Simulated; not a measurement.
# Mg2Sb2Sr, a composed functional: a self-consistent calculation at fixed positions

Program: an electronic-structure code (development build), plane waves with its own PAW datasets. The cell is strained, with displaced atoms. It was generated, and needn't be a real material.

## Input

Lengths are in Å, energies in eV and positions fractional. Keys for the starting density, mixing and convergence are left out.

```yaml
crystal:
  lattice:
    - [4.729077, 0.027489, -0.013992]
    - [-2.340732, 3.980383, -0.029527]
    - [-0.023309, -0.070258, 7.762721]
  atoms:
    - { symbol: Mg, position: [0.348226, 0.679533, 0.620068] }
    - { symbol: Mg, position: [0.666985, 0.332147, 0.370419] }
    - { symbol: Sb, position: [0.323807, 0.652665, 0.262457] }
    - { symbol: Sb, position: [0.668901, 0.334228, 0.742466] }
    - { symbol: Sr, position: [0.992864, 0.976474, 0.996655] }
kpoints:
  mp_grid: { grid: [5, 5, 3], shift: [0.5, 0.0, 0.0] }
magnetization:
  spin_polarized: false
scf:
  occupations: { method: fermi_dirac }
  lower_state_search: "off"
hamiltonian:
  pseudopotentials: { kind: paw }
  xc:
    exchange: { pbe: { weight: 1.0, kappa: 1.073, mu: 0.1424 } }
    correlation: pbe
basis:
  ecutwfc: 420
```

## Result

- Free energy: -20165.1328 eV per cell, -4033.0266 eV per atom (its zero depends on the PAW datasets)
- Energy extrapolated to zero smearing: -20165.1326 eV per cell
- Valence electrons: 60
- k-points at the start of the run: 38
- Spin: not polarised

Electrons near each atom are the smooth valence density's integral over a sphere (radii in Å: Mg 1.40, Sb 1.40, Sr 1.40). The spheres may overlap, only waves up to 11 Å⁻¹ are summed, and the values aren't ionic charges.

| Atom | Electrons |
|---|---|
| Mg 1 | 8.94 |
| Mg 2 | 8.93 |
| Sb 3 | 13.30 |
| Sb 4 | 13.28 |
| Sr 5 | 8.01 |

Long-wave Fourier components of the smooth valence density, as its integral over the cell times exp(-iG·r), in electrons:

| h k l | d, Å | Re | Im |
|---|---|---|---|
| 0 0 1 | 7.762 | -6.27 | -0.17 |
| 1 0 0 | 4.090 | -12.8 | 0.44 |
| 1 -1 0 | 4.048 | -12.7 | -0.35 |
| 0 1 0 | 3.993 | -13.1 | 0.68 |
| 0 0 2 | 3.881 | -15.4 | 0.92 |
| 1 0 -1 | 3.640 | 21.2 | 1.12 |
| 1 0 1 | 3.597 | 2.89 | -0.02 |
| 1 -1 1 | 3.596 | 20.0 | -1.15 |
| 1 -1 -1 | 3.583 | 2.98 | -1.25 |
| 0 1 -1 | 3.578 | 3.46 | -1.19 |
| 0 1 1 | 3.525 | 18.5 | 1.40 |
| 1 0 -2 | 2.836 | 21.8 | -0.92 |
| 0 1 -2 | 2.809 | 2.84 | 2.41 |
| 1 -1 2 | 2.808 | 22.4 | 0.01 |

This state isn't known to be the ground state.
